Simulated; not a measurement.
# TbO2, r2SCAN +U with spin-orbit coupling: a self-consistent calculation at fixed positions

Program: an electronic-structure code (development build), plane waves with its own PAW datasets. The cell is a known structure type with other elements put in, at an estimated volume. It was generated, and needn't be a real material.

## Input

Lengths are in Å, energies in eV and positions fractional. Keys for the starting density, mixing and convergence are left out.

```yaml
crystal:
  lattice:
    - [0.0, 2.61621969, 2.61621969]
    - [2.61621969, 0.0, 2.61621969]
    - [2.61621969, 2.61621969, 0.0]
  atoms:
    - { symbol: Tb, position: [0.0, 0.0, 0.0] }
    - { symbol: O, position: [0.25, 0.25, 0.25] }
    - { symbol: O, position: [0.75, 0.75, 0.75] }
kpoints:
  mp_grid: { grid: [6, 6, 6], shift: [0.0, 0.0, 0.0] }
magnetization:
  noncollinear: true
  spin_orbit: true
scf:
  occupations: { method: fermi_dirac, width: 0.0482 }
hamiltonian:
  pseudopotentials: { kind: paw_fr }
  xc: r2scan
  hubbard:
    projectors: all-electron-ortho-atomic
    sites: [{ species: Tb, l: f, u_eff: 2.5 }]
    double_counting: amf
basis:
  ecutwfc: 500
```

## Result

- Free energy: -11076.1311 eV per cell, -3692.0437 eV per atom (its zero depends on the PAW datasets)
- Energy extrapolated to zero smearing: -11076.1136 eV per cell
- Valence electrons: 31
- k-points at the start of the run: 112 (the crystal's symmetry wasn't imposed)
- Spin: spinor wavefunctions, with every site's spin moment under 0.01 μB

Electrons near each atom are the smooth valence density's integral over a sphere (radii in Å: Tb 1.40, O 0.95). The spheres may overlap, only waves up to 11 Å⁻¹ are summed, and the values aren't ionic charges.

| Atom | Electrons |
|---|---|
| Tb 1 | 17.02 |
| O 2 | 5.71 |
| O 3 | 5.71 |

Eigenvalues of the Hubbard occupation matrices (spin and orbital together):

- Tb 1 4f: 0.02 0.02 0.02 0.02 0.06 0.06 0.93 0.93 0.98 0.98 0.99 0.99 1.00 1.00

Long-wave Fourier components of the smooth valence density, as its integral over the cell times exp(-iG·r), in electrons:

| h k l | d, Å | Re | Im |
|---|---|---|---|
| 0 0 1 | 3.021 | 11.6 | 0.00 |
| 0 1 0 | 3.021 | 11.6 | 0.00 |
| 1 0 0 | 3.021 | 11.6 | 0.00 |
| 1 1 1 | 3.021 | 11.6 | 0.00 |
| 0 1 1 | 2.616 | 2.06 | 0.00 |
| 1 0 1 | 2.616 | 2.06 | 0.00 |
| 1 1 0 | 2.616 | 2.02 | 0.00 |
| 1 2 1 | 1.850 | 12.2 | 0.00 |
| 2 1 1 | 1.850 | 12.2 | 0.00 |
| 0 1 -1 | 1.850 | 12.2 | 0.00 |
| 1 0 -1 | 1.850 | 12.2 | 0.00 |
| 1 1 2 | 1.850 | 12.2 | 0.00 |
| 1 -1 0 | 1.850 | 12.1 | 0.00 |
| 0 1 2 | 1.578 | 5.08 | 0.00 |

A later search on this cell and these settings reached a lower state, so the state above isn't the ground state. An open f shell has many self-consistent states, and a run often ends in a higher one.
